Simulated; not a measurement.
# RuTe4SnCu2, r2SCAN: a self-consistent calculation at fixed positions

Program: an electronic-structure code (development build), plane waves with its own PAW datasets. The cell is a known structure type with other elements put in, at an estimated volume. It was generated, and needn't be a real material.

## Input

Lengths are in Å, energies in eV and positions fractional. Keys for the starting density, mixing and convergence are left out.

```yaml
crystal:
  lattice:
    - [0.0, 5.99168, 0.0]
    - [5.99168, 0.0, 0.0]
    - [2.99584, 2.99584, -5.980791]
  atoms:
    - { symbol: Ru, position: [0.0, 0.0, 0.0] }
    - { symbol: Te, position: [0.3702, 0.3702, 0.7384] }
    - { symbol: Te, position: [0.6298, 0.1086, 0.2616] }
    - { symbol: Te, position: [0.8914, 0.8914, 0.7384] }
    - { symbol: Te, position: [0.1086, 0.6298, 0.2616] }
    - { symbol: Sn, position: [0.5, 0.5, 0.0] }
    - { symbol: Cu, position: [0.75, 0.25, 0.5] }
    - { symbol: Cu, position: [0.25, 0.75, 0.5] }
kpoints:
  mp_grid: { grid: [4, 4, 3], shift: [0.5, 0.5, 0.0] }
magnetization:
  spin_polarized: false
scf:
  occupations: { method: fermi_dirac }
  lower_state_search: "off"
hamiltonian:
  pseudopotentials: { kind: paw }
  xc: r2scan
basis:
  ecutwfc: 500
```

## Result

- Free energy: -53170.8133 eV per cell, -6646.3517 eV per atom (its zero depends on the PAW datasets)
- Energy extrapolated to zero smearing: -53170.7324 eV per cell
- Valence electrons: 132
- k-points at the start of the run: 16
- Spin: not polarised

Electrons near each atom are the smooth valence density's integral over a sphere (radii in Å: Ru 1.40, Te 1.40, Sn 1.40, Cu 1.40). The spheres may overlap, only waves up to 11 Å⁻¹ are summed, and the values aren't ionic charges.

| Atom | Electrons |
|---|---|
| Ru 1 | 15.24 |
| Te 2 | 14.27 |
| Te 3 | 14.27 |
| Te 4 | 14.27 |
| Te 5 | 14.27 |
| Sn 6 | 12.40 |
| Cu 7 | 18.65 |
| Cu 8 | 18.65 |

Long-wave Fourier components of the smooth valence density, as its integral over the cell times exp(-iG·r), in electrons:

| h k l | d, Å | Re | Im |
|---|---|---|---|
| 0 0 1 | 5.981 | -13.4 | 0.00 |
| 0 1 0 | 5.357 | 4.55 | 0.00 |
| 0 1 1 | 5.357 | 4.55 | 0.00 |
| 1 0 0 | 5.357 | 4.55 | 0.00 |
| 1 0 1 | 5.357 | 4.55 | 0.00 |
| 1 1 1 | 4.237 | -10.3 | 0.00 |
| 1 -1 0 | 4.237 | -10.3 | 0.00 |
| 1 1 0 | 3.457 | 50.8 | 41.6 |
| 1 1 2 | 3.457 | 50.8 | -41.6 |
| 1 -1 1 | 3.457 | 50.8 | 41.6 |
| 1 -1 -1 | 3.457 | 50.8 | -41.6 |
| 0 1 2 | 3.319 | -0.34 | 0.00 |
| 0 1 -1 | 3.319 | -0.35 | 0.00 |
| 1 0 2 | 3.319 | -0.34 | 0.00 |

This state isn't known to be the ground state.
